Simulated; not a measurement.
# GeSe4Cu2Hg, r2SCAN: a self-consistent calculation at fixed positions

Program: an electronic-structure code (development build), plane waves with its own PAW datasets. The cell is a known structure type with other elements put in, then strained and with its atoms displaced. It was generated, and needn't be a real material.

## Input

Lengths are in Å, energies in eV and positions fractional. Keys for the starting density, mixing and convergence are left out.

```yaml
crystal:
  lattice:
    - [-0.001268, 5.837895, 0.001767]
    - [5.80818, -0.001268, 0.003394]
    - [2.900132, 2.916582, -5.684444]
  atoms:
    - { symbol: Ge, position: [0.505752, 0.481177, 0.971737] }
    - { symbol: Se, position: [0.401074, 0.399516, 0.739594] }
    - { symbol: Se, position: [0.581104, 0.09718, 0.275407] }
    - { symbol: Se, position: [0.828525, 0.820185, 0.734653] }
    - { symbol: Se, position: [0.096124, 0.593531, 0.279589] }
    - { symbol: Cu, position: [0.715242, 0.296881, 0.471248] }
    - { symbol: Cu, position: [0.220769, 0.760102, 0.489734] }
    - { symbol: Hg, position: [0.967181, 0.014367, 0.989137] }
kpoints:
  mp_grid: { grid: [4, 4, 3], shift: [0.5, 0.0, 0.0] }
magnetization:
  spin_polarized: false
scf:
  occupations: { method: cold, width: 0.0911 }
  lower_state_search: "off"
hamiltonian:
  pseudopotentials: { kind: paw }
  xc: r2scan
basis:
  ecutwfc: 500
```

## Result

- Free energy: -53306.8790 eV per cell, -6663.3599 eV per atom (its zero depends on the PAW datasets)
- Energy extrapolated to zero smearing: -53306.8790 eV per cell
- Valence electrons: 136
- k-points at the start of the run: 24
- Spin: not polarised

Electrons near each atom are the smooth valence density's integral over a sphere (radii in Å: Ge 1.40, Se 1.40, Cu 1.40, Hg 1.40). The spheres may overlap, only waves up to 11 Å⁻¹ are summed, and the values aren't ionic charges.

| Atom | Electrons |
|---|---|
| Ge 1 | 13.20 |
| Se 2 | 15.28 |
| Se 3 | 15.14 |
| Se 4 | 15.17 |
| Se 5 | 15.04 |
| Cu 6 | 18.58 |
| Cu 7 | 18.60 |
| Hg 8 | 18.53 |

Long-wave Fourier components of the smooth valence density, as its integral over the cell times exp(-iG·r), in electrons:

| h k l | d, Å | Re | Im |
|---|---|---|---|
| 0 0 1 | 5.687 | -12.5 | -0.64 |
| 1 0 0 | 5.195 | -1.45 | 6.75 |
| 1 0 1 | 5.192 | 1.50 | -0.59 |
| 0 1 0 | 5.175 | -4.52 | 1.92 |
| 0 1 1 | 5.170 | 3.21 | -9.88 |
| 1 -1 0 | 4.118 | -4.48 | -11.1 |
| 1 1 1 | 4.117 | -3.66 | 1.70 |
| 1 1 0 | 3.337 | 41.2 | 44.6 |
| 1 -1 1 | 3.336 | 50.8 | 65.6 |
| 1 -1 -1 | 3.335 | 54.5 | -38.1 |
| 1 1 2 | 3.333 | 59.6 | -26.6 |
| 1 0 -1 | 3.180 | 6.29 | 6.85 |
| 1 0 2 | 3.179 | 5.63 | -2.44 |
| 0 1 -1 | 3.176 | 12.2 | 0.52 |

This state isn't known to be the ground state.
